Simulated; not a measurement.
# P3Sb3Yb3, PBE: a self-consistent calculation at fixed positions

Program: an electronic-structure code (development build), plane waves with its own PAW datasets. The cell is a known structure type with other elements put in, then strained and with its atoms displaced. It was generated, and needn't be a real material.

## Input

Lengths are in Å, energies in eV and positions fractional. Keys for the starting density, mixing and convergence are left out.

```yaml
crystal:
  lattice:
    - [7.394901, -0.121345, -0.059037]
    - [-3.802538, 6.555802, 0.032751]
    - [-0.035661, 0.002255, 4.52612]
  atoms:
    - { symbol: P, position: [0.236585, 0.983592, 0.46957] }
    - { symbol: P, position: [0.746746, 0.755752, 0.497026] }
    - { symbol: P, position: [0.001403, 0.220891, 0.497639] }
    - { symbol: Sb, position: [0.314182, 0.643169, 0.533945] }
    - { symbol: Sb, position: [0.67877, 0.338173, 0.512002] }
    - { symbol: Yb, position: [0.592845, 0.997548, 0.975876] }
    - { symbol: Yb, position: [0.390801, 0.414053, 0.027215] }
    - { symbol: Yb, position: [0.982526, 0.574672, 0.016392] }
    - { symbol: Sb, position: [0.981397, 0.992917, 0.00115] }
kpoints:
  mp_grid: { grid: [3, 3, 4], shift: [0.5, 0.5, 0.5] }
magnetization:
  spin_polarized: false
scf:
  occupations: { method: fermi_dirac }
  lower_state_search: "off"
hamiltonian:
  pseudopotentials: { kind: paw }
  xc: pbe
basis:
  ecutwfc: 420
```

## Result

- Free energy: -63107.9005 eV per cell, -7011.9889 eV per atom (its zero depends on the PAW datasets)
- Energy extrapolated to zero smearing: -63107.7602 eV per cell
- Valence electrons: 132
- k-points at the start of the run: 18
- Spin: not polarised

Electrons near each atom are the smooth valence density's integral over a sphere (radii in Å: P 1.39, Sb 1.40, Yb 1.40). The spheres may overlap, only waves up to 11 Å⁻¹ are summed, and the values aren't ionic charges.

| Atom | Electrons |
|---|---|
| P 1 | 4.17 |
| P 2 | 4.23 |
| P 3 | 4.27 |
| Sb 4 | 13.21 |
| Sb 5 | 13.18 |
| Yb 6 | 22.04 |
| Yb 7 | 22.04 |
| Yb 8 | 22.05 |
| Sb 9 | 13.17 |

Long-wave Fourier components of the smooth valence density, as its integral over the cell times exp(-iG·r), in electrons:

| h k l | d, Å | Re | Im |
|---|---|---|---|
| 1 -1 0 | 6.515 | -10.2 | 5.09 |
| 0 1 0 | 6.492 | -13.4 | -0.84 |
| 1 0 0 | 6.335 | -6.85 | 1.83 |
| 0 0 1 | 4.526 | 37.8 | 0.11 |
| 1 -2 0 | 3.789 | 5.94 | 27.8 |
| 1 -1 -1 | 3.742 | 9.34 | 8.74 |
| 0 1 1 | 3.714 | 3.67 | 5.08 |
| 0 1 -1 | 3.712 | 7.25 | -4.54 |
| 1 0 -1 | 3.706 | 7.50 | 4.84 |
| 2 -1 0 | 3.696 | 9.01 | -35.6 |
| 1 -1 1 | 3.692 | 1.55 | -2.08 |
| 1 1 0 | 3.683 | 2.50 | 31.8 |
| 1 0 1 | 3.660 | 2.63 | -1.40 |
| 2 -2 0 | 3.258 | 27.8 | 7.92 |

This state isn't known to be the ground state.
